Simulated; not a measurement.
# PbPd3, r2SCAN: a self-consistent calculation at fixed positions

Program: an electronic-structure code (development build), plane waves with its own PAW datasets. The cell matches entry 1538795 of the Crystallography Open Database, at 1.032 times its volume per atom.

## Input

Lengths are in Å, energies in eV and positions fractional. Keys for the starting density, mixing and convergence are left out.

```yaml
crystal:
  lattice:
    - [4.055274, 0.0, 0.0]
    - [0.0, 4.055274, 0.0]
    - [0.0, 0.0, 4.055274]
  atoms:
    - { symbol: Pb, position: [0.0, 0.0, 0.0] }
    - { symbol: Pd, position: [0.0, 0.5, 0.5] }
    - { symbol: Pd, position: [0.5, 0.0, 0.5] }
    - { symbol: Pd, position: [0.5, 0.5, 0.0] }
kpoints:
  mp_grid: { grid: [5, 5, 5], shift: [0.5, 0.5, 0.5] }
magnetization:
  spin_polarized: false
scf:
  occupations: { method: fermi_dirac }
  lower_state_search: "off"
hamiltonian:
  pseudopotentials: { kind: paw }
  xc: r2scan
basis:
  ecutwfc: 500
```

## Result

- Free energy: -32879.3617 eV per cell, -8219.8404 eV per atom (its zero depends on the PAW datasets)
- Energy extrapolated to zero smearing: -32879.3454 eV per cell
- Valence electrons: 68
- k-points at the start of the run: 10
- Spin: not polarised

Electrons near each atom are the smooth valence density's integral over a sphere (radii in Å: Pb 1.40, Pd 1.40). The spheres may overlap, only waves up to 11 Å⁻¹ are summed, and the values aren't ionic charges.

| Atom | Electrons |
|---|---|
| Pb 1 | 12.18 |
| Pd 2 | 17.37 |
| Pd 3 | 17.37 |
| Pd 4 | 17.37 |

Long-wave Fourier components of the smooth valence density, as its integral over the cell times exp(-iG·r), in electrons:

| h k l | d, Å | Re | Im |
|---|---|---|---|
| 0 0 1 | 4.055 | -4.49 | 0.00 |
| 0 1 0 | 4.055 | -4.49 | 0.00 |
| 1 0 0 | 4.055 | -4.49 | 0.00 |
| 0 1 1 | 2.868 | -4.13 | 0.00 |
| 0 1 -1 | 2.868 | -4.13 | 0.00 |
| 1 0 1 | 2.868 | -4.13 | 0.00 |
| 1 0 -1 | 2.868 | -4.13 | 0.00 |
| 1 1 0 | 2.868 | -4.13 | 0.00 |
| 1 -1 0 | 2.868 | -4.13 | 0.00 |
| 1 1 1 | 2.341 | 33.0 | 0.00 |
| 1 1 -1 | 2.341 | 33.0 | 0.00 |
| 1 -1 1 | 2.341 | 33.0 | 0.00 |
| 1 -1 -1 | 2.341 | 33.0 | 0.00 |
| 0 0 2 | 2.028 | 27.1 | 0.00 |

This state isn't known to be the ground state.
